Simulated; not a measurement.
# Zn4Ag4, PBEsol: a self-consistent calculation at fixed positions

Program: an electronic-structure code (development build), plane waves with its own PAW datasets. The cell is strained, with displaced atoms. It was generated, and needn't be a real material.

## Input

Lengths are in Å, energies in eV and positions fractional. Keys for the starting density, mixing and convergence are left out.

```yaml
crystal:
  lattice:
    - [3.031737, -0.017348, -3.034982]
    - [-0.056475, 6.064815, -0.02178]
    - [3.022325, -0.039127, 3.02557]
  atoms:
    - { symbol: Zn, position: [0.959028, 0.257357, 0.459211] }
    - { symbol: Zn, position: [0.031255, 0.754068, 0.455559] }
    - { symbol: Zn, position: [0.522975, 0.289088, 0.035916] }
    - { symbol: Zn, position: [0.453921, 0.754298, 0.964982] }
    - { symbol: Ag, position: [0.047647, 0.970258, 0.981948] }
    - { symbol: Ag, position: [0.953712, 0.493497, 0.983534] }
    - { symbol: Ag, position: [0.538648, 0.038888, 0.499674] }
    - { symbol: Ag, position: [0.512224, 0.557767, 0.539508] }
kpoints:
  mp_grid: { grid: [4, 3, 4], shift: [0.0, 0.5, 0.0] }
magnetization:
  spin_polarized: false
scf:
  occupations: { method: methfessel_paxton, width: 0.1154 }
  lower_state_search: "off"
hamiltonian:
  pseudopotentials: { kind: paw }
  xc: pbesol
basis:
  ecutwfc: 420
```

## Result

- Free energy: -43210.0426 eV per cell, -5401.2553 eV per atom (its zero depends on the PAW datasets)
- Energy extrapolated to zero smearing: -43210.0423 eV per cell
- Valence electrons: 124
- k-points at the start of the run: 26
- Spin: not polarised

Electrons near each atom are the smooth valence density's integral over a sphere (radii in Å: Zn 1.40, Ag 1.40). The spheres may overlap, only waves up to 11 Å⁻¹ are summed, and the values aren't ionic charges.

| Atom | Electrons |
|---|---|
| Zn 1 | 11.69 |
| Zn 2 | 11.69 |
| Zn 3 | 11.69 |
| Zn 4 | 12.04 |
| Ag 5 | 18.44 |
| Ag 6 | 18.52 |
| Ag 7 | 18.38 |
| Ag 8 | 18.55 |

Long-wave Fourier components of the smooth valence density, as its integral over the cell times exp(-iG·r), in electrons:

| h k l | d, Å | Re | Im |
|---|---|---|---|
| 0 1 0 | 6.064 | -2.24 | 4.72 |
| 1 0 0 | 4.290 | -0.84 | 3.94 |
| 0 0 1 | 4.276 | 0.50 | 1.76 |
| 0 1 -1 | 3.525 | 2.36 | 3.46 |
| 1 -1 0 | 3.515 | -7.99 | -6.77 |
| 1 1 0 | 3.489 | 10.7 | -5.90 |
| 0 1 1 | 3.465 | -8.10 | -1.62 |
| 0 2 0 | 3.032 | 12.3 | -3.04 |
| 1 0 -1 | 3.030 | 16.0 | -1.03 |
| 1 0 1 | 3.027 | 17.4 | -10.6 |
| 1 -1 1 | 2.728 | -1.79 | -8.62 |
| 1 1 -1 | 2.719 | -2.99 | -7.71 |
| 1 -1 -1 | 2.703 | 5.34 | -14.6 |
| 1 1 1 | 2.688 | 7.54 | -4.35 |

This state isn't known to be the ground state.
